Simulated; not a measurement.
# Gd4S3, a composed functional: a self-consistent calculation at fixed positions

Program: an electronic-structure code (development build), plane waves with its own PAW datasets. The cell is a known structure type with other elements put in, at an estimated volume. It was generated, and needn't be a real material.

## Input

Lengths are in Å, energies in eV and positions fractional. Keys for the starting density, mixing and convergence are left out.

```yaml
crystal:
  lattice:
    - [5.663437, 0.0, 0.0]
    - [0.0, 5.663437, 0.0]
    - [0.0, 0.0, 5.663437]
  atoms:
    - { symbol: Gd, position: [0.0, 0.0, 0.0] }
    - { symbol: Gd, position: [0.0, 0.5, 0.5] }
    - { symbol: Gd, position: [0.5, 0.0, 0.5] }
    - { symbol: Gd, position: [0.5, 0.5, 0.0] }
    - { symbol: S, position: [0.5, 0.0, 0.0] }
    - { symbol: S, position: [0.0, 0.5, 0.0] }
    - { symbol: S, position: [0.0, 0.0, 0.5] }
kpoints:
  mp_grid: { grid: [3, 3, 3], shift: [0.0, 0.0, 0.0] }
magnetization:
  spin_polarized: false
scf:
  occupations: { method: methfessel_paxton, width: 0.0917 }
  lower_state_search: "off"
hamiltonian:
  pseudopotentials: { kind: paw }
  xc: { exchange: { pbe: 0.11, rpbe: 0.89 }, correlation: lda }
basis:
  ecutwfc: 420
```

## Result

- Free energy: -40413.2550 eV per cell, -5773.3221 eV per atom (its zero depends on the PAW datasets)
- Energy extrapolated to zero smearing: -40413.2459 eV per cell
- Valence electrons: 90
- k-points at the start of the run: 4
- Spin: not polarised

Electrons near each atom are the smooth valence density's integral over a sphere (radii in Å: Gd 1.40, S 1.32). The spheres may overlap, only waves up to 11 Å⁻¹ are summed, and the values aren't ionic charges.

| Atom | Electrons |
|---|---|
| Gd 1 | 15.93 |
| Gd 2 | 15.88 |
| Gd 3 | 15.88 |
| Gd 4 | 15.88 |
| S 5 | 5.54 |
| S 6 | 5.54 |
| S 7 | 5.54 |

Long-wave Fourier components of the smooth valence density, as its integral over the cell times exp(-iG·r), in electrons:

| h k l | d, Å | Re | Im |
|---|---|---|---|
| 0 0 1 | 5.663 | 4.81 | 0.00 |
| 0 1 0 | 5.663 | 4.81 | 0.00 |
| 1 0 0 | 5.663 | 4.81 | 0.00 |
| 0 1 1 | 4.005 | -3.79 | 0.00 |
| 0 1 -1 | 4.005 | -3.79 | 0.00 |
| 1 0 1 | 4.005 | -3.79 | 0.00 |
| 1 0 -1 | 4.005 | -3.79 | 0.00 |
| 1 1 0 | 4.005 | -3.79 | 0.00 |
| 1 -1 0 | 4.005 | -3.79 | 0.00 |
| 1 1 1 | 3.270 | 35.9 | 0.00 |
| 1 1 -1 | 3.270 | 35.9 | 0.00 |
| 1 -1 1 | 3.270 | 35.9 | 0.00 |
| 1 -1 -1 | 3.270 | 35.9 | 0.00 |
| 0 0 2 | 2.832 | 47.9 | 0.00 |

A later search on this cell and these settings reached a state 161 meV per atom lower, so the state above isn't the ground state.
